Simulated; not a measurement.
# B4Fe2H4, PBE: a self-consistent calculation at fixed positions

Program: an electronic-structure code (development build), plane waves with its own PAW datasets. The cell is a known structure type with other elements put in, at an estimated volume. It was generated, and needn't be a real material.

## Input

Lengths are in Å, energies in eV and positions fractional. Keys for the starting density, mixing and convergence are left out.

```yaml
crystal:
  lattice:
    - [4.986791, 0.0, 0.0]
    - [0.0, 4.986791, 0.0]
    - [0.0, 0.0, 2.771218]
  atoms:
    - { symbol: B, position: [0.394, 0.894, 0.0] }
    - { symbol: B, position: [0.106, 0.394, 0.0] }
    - { symbol: B, position: [0.606, 0.106, 0.0] }
    - { symbol: B, position: [0.894, 0.606, 0.0] }
    - { symbol: Fe, position: [0.0, 0.0, 0.0] }
    - { symbol: Fe, position: [0.5, 0.5, 0.0] }
    - { symbol: H, position: [0.183, 0.683, 0.5] }
    - { symbol: H, position: [0.317, 0.183, 0.5] }
    - { symbol: H, position: [0.817, 0.317, 0.5] }
    - { symbol: H, position: [0.683, 0.817, 0.5] }
kpoints:
  mp_grid: { grid: [4, 4, 6], shift: [0.5, 0.5, 0.0] }
magnetization:
  spin_polarized: false
scf:
  occupations: { method: fermi_dirac }
  lower_state_search: "off"
hamiltonian:
  pseudopotentials: { kind: paw }
  xc: pbe
total_charge: 1
basis:
  ecutwfc: 420
```

## Result

- Free energy: -9645.8716 eV per cell, -964.5872 eV per atom (its zero depends on the PAW datasets)
- Energy extrapolated to zero smearing: -9645.7584 eV per cell
- Valence electrons: 47
- k-points at the start of the run: 12
- Spin: not polarised

Electrons near each atom are the smooth valence density's integral over a sphere (radii in Å: B 1.15, Fe 1.40, H 0.66). The spheres may overlap, only waves up to 11 Å⁻¹ are summed, and the values aren't ionic charges.

| Atom | Electrons |
|---|---|
| B 1 | 3.02 |
| B 2 | 3.02 |
| B 3 | 3.02 |
| B 4 | 3.02 |
| Fe 5 | 16.00 |
| Fe 6 | 16.00 |
| H 7 | 0.47 |
| H 8 | 0.47 |
| H 9 | 0.47 |
| H 10 | 0.47 |

Long-wave Fourier components of the smooth valence density, as its integral over the cell times exp(-iG·r), in electrons:

| h k l | d, Å | Re | Im |
|---|---|---|---|
| 1 1 0 | 3.526 | 20.2 | 0.00 |
| 1 -1 0 | 3.526 | 20.2 | 0.00 |
| 0 0 1 | 2.771 | 24.6 | 0.00 |
| 0 2 0 | 2.493 | 19.9 | 0.00 |
| 2 0 0 | 2.493 | 19.9 | 0.00 |
| 1 2 0 | 2.230 | 0.41 | 0.00 |
| 1 -2 0 | 2.230 | -0.41 | 0.00 |
| 2 1 0 | 2.230 | -0.41 | 0.00 |
| 2 -1 0 | 2.230 | 0.41 | 0.00 |
| 1 1 1 | 2.179 | 16.6 | 0.00 |
| 1 1 -1 | 2.179 | 16.6 | 0.00 |
| 1 -1 1 | 2.179 | 16.6 | 0.00 |
| 1 -1 -1 | 2.179 | 16.6 | 0.00 |
| 0 2 1 | 1.854 | 16.8 | 0.00 |

This state isn't known to be the ground state.
